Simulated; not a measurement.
# Rb2Br6W, revPBE: a self-consistent calculation at fixed positions

Program: an electronic-structure code (development build), plane waves with its own PAW datasets. The cell is strained, with displaced atoms. It was generated, and needn't be a real material.

## Input

Lengths are in Å, energies in eV and positions fractional. Keys for the starting density, mixing and convergence are left out.

```yaml
crystal:
  lattice:
    - [0.055231, 5.072806, 5.027678]
    - [5.238916, -0.026438, 5.109346]
    - [5.23894, 5.154498, -0.026461]
  atoms:
    - { symbol: Rb, position: [0.25583, 0.251121, 0.210707] }
    - { symbol: Rb, position: [0.748205, 0.690407, 0.797117] }
    - { symbol: Br, position: [0.726136, 0.268621, 0.248937] }
    - { symbol: Br, position: [0.248604, 0.798906, 0.176841] }
    - { symbol: Br, position: [0.233929, 0.695549, 0.768166] }
    - { symbol: Br, position: [0.770011, 0.196944, 0.720071] }
    - { symbol: Br, position: [0.267228, 0.258539, 0.7408] }
    - { symbol: Br, position: [0.822989, 0.738787, 0.21237] }
    - { symbol: W, position: [0.082149, 0.99312, 0.913191] }
kpoints:
  mp_grid: { grid: [3, 3, 3], shift: [0.5, 0.5, 0.5] }
magnetization:
  spin_polarized: false
scf:
  occupations: { method: fermi_dirac }
  lower_state_search: "off"
hamiltonian:
  pseudopotentials: { kind: paw }
  xc: revpbe
basis:
  ecutwfc: 420
```

## Result

- Free energy: -33670.6709 eV per cell, -3741.1857 eV per atom (its zero depends on the PAW datasets)
- Energy extrapolated to zero smearing: -33670.5175 eV per cell
- Valence electrons: 74
- k-points at the start of the run: 14
- Spin: not polarised

Electrons near each atom are the smooth valence density's integral over a sphere (radii in Å: Rb 1.40, Br 1.40, W 1.40). The spheres may overlap, only waves up to 11 Å⁻¹ are summed, and the values aren't ionic charges.

| Atom | Electrons |
|---|---|
| Rb 1 | 7.47 |
| Rb 2 | 7.48 |
| Br 3 | 6.06 |
| Br 4 | 6.35 |
| Br 5 | 6.20 |
| Br 6 | 6.11 |
| Br 7 | 6.25 |
| Br 8 | 6.15 |
| W 9 | 12.54 |

Long-wave Fourier components of the smooth valence density, as its integral over the cell times exp(-iG·r), in electrons:

| h k l | d, Å | Re | Im |
|---|---|---|---|
| 0 1 0 | 5.976 | 9.20 | -0.30 |
| 0 0 1 | 5.976 | 16.8 | 6.28 |
| 1 1 1 | 5.933 | 8.13 | 0.09 |
| 1 0 0 | 5.850 | 12.0 | -5.92 |
| 0 1 1 | 5.211 | 5.58 | 8.45 |
| 1 0 1 | 5.126 | 8.98 | -2.53 |
| 1 1 0 | 5.081 | 6.99 | -2.40 |
| 1 1 2 | 3.674 | 10.5 | 1.01 |
| 1 2 1 | 3.658 | 10.4 | 5.14 |
| 0 1 -1 | 3.647 | 9.77 | 2.05 |
| 1 -1 0 | 3.635 | 9.83 | -8.38 |
| 1 0 -1 | 3.618 | 6.72 | -8.64 |
| 2 1 1 | 3.571 | 10.7 | 1.20 |
| 1 2 2 | 3.143 | 6.84 | 4.49 |

This state isn't known to be the ground state.
